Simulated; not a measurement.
# Au6Si2Sr2, a composed functional: a self-consistent calculation at fixed positions

Program: an electronic-structure code (development build), plane waves with its own PAW datasets. The cell is a known structure type with other elements put in, at an estimated volume. It was generated, and needn't be a real material.

## Input

Lengths are in Å, energies in eV and positions fractional. Keys for the starting density, mixing and convergence are left out.

```yaml
crystal:
  lattice:
    - [6.305323, 0.0, 0.0]
    - [0.0, 6.305323, 0.0]
    - [0.0, 0.0, 5.560066]
  atoms:
    - { symbol: Au, position: [0.0, 0.5, 0.5] }
    - { symbol: Au, position: [0.0, 0.0, 0.5] }
    - { symbol: Au, position: [0.5, 0.0, 0.5] }
    - { symbol: Au, position: [0.5, 0.5, 0.5] }
    - { symbol: Au, position: [0.25, 0.25, 0.81975] }
    - { symbol: Au, position: [0.75, 0.75, 0.18025] }
    - { symbol: Si, position: [0.25, 0.25, 0.2656] }
    - { symbol: Si, position: [0.75, 0.75, 0.7344] }
    - { symbol: Sr, position: [0.25, 0.75, 0.0] }
    - { symbol: Sr, position: [0.75, 0.25, 0.0] }
kpoints:
  mp_grid: { grid: [3, 3, 3], shift: [0.0, 0.0, 0.5] }
magnetization:
  spin_polarized: false
scf:
  occupations: { method: fermi_dirac, width: 0.03 }
  lower_state_search: "off"
hamiltonian:
  pseudopotentials: { kind: paw }
  xc: { exchange: r2scan, correlation: pbesol }
basis:
  ecutwfc: 500
```

## Result

- Free energy: -87476.4114 eV per cell, -8747.6411 eV per atom (its zero depends on the PAW datasets)
- Energy extrapolated to zero smearing: -87476.4068 eV per cell
- Valence electrons: 142
- k-points at the start of the run: 6
- Spin: not polarised

Electrons near each atom are the smooth valence density's integral over a sphere (radii in Å: Au 1.40, Si 1.40, Sr 1.40). The spheres may overlap, only waves up to 11 Å⁻¹ are summed, and the values aren't ionic charges.

| Atom | Electrons |
|---|---|
| Au 1 | 17.90 |
| Au 2 | 17.90 |
| Au 3 | 17.90 |
| Au 4 | 17.90 |
| Au 5 | 17.96 |
| Au 6 | 17.96 |
| Si 7 | 3.46 |
| Si 8 | 3.46 |
| Sr 9 | 7.97 |
| Sr 10 | 7.97 |

Long-wave Fourier components of the smooth valence density, as its integral over the cell times exp(-iG·r), in electrons:

| h k l | d, Å | Re | Im |
|---|---|---|---|
| 0 0 1 | 5.560 | -37.0 | 0.00 |
| 1 1 0 | 4.458 | -21.5 | 0.00 |
| 1 -1 0 | 4.458 | 21.5 | 0.00 |
| 0 1 1 | 4.170 | 22.4 | 0.00 |
| 0 1 -1 | 4.170 | -22.4 | 0.00 |
| 1 0 1 | 4.170 | 22.4 | 0.00 |
| 1 0 -1 | 4.170 | -22.4 | 0.00 |
| 1 1 1 | 3.478 | -0.37 | 0.00 |
| 1 1 -1 | 3.478 | -0.37 | 0.00 |
| 1 -1 1 | 3.478 | 0.37 | 0.00 |
| 1 -1 -1 | 3.478 | 0.37 | 0.00 |
| 0 2 0 | 3.153 | 12.5 | 0.00 |
| 2 0 0 | 3.153 | 12.5 | 0.00 |
| 0 0 2 | 2.780 | 36.5 | 0.00 |

This state isn't known to be the ground state.
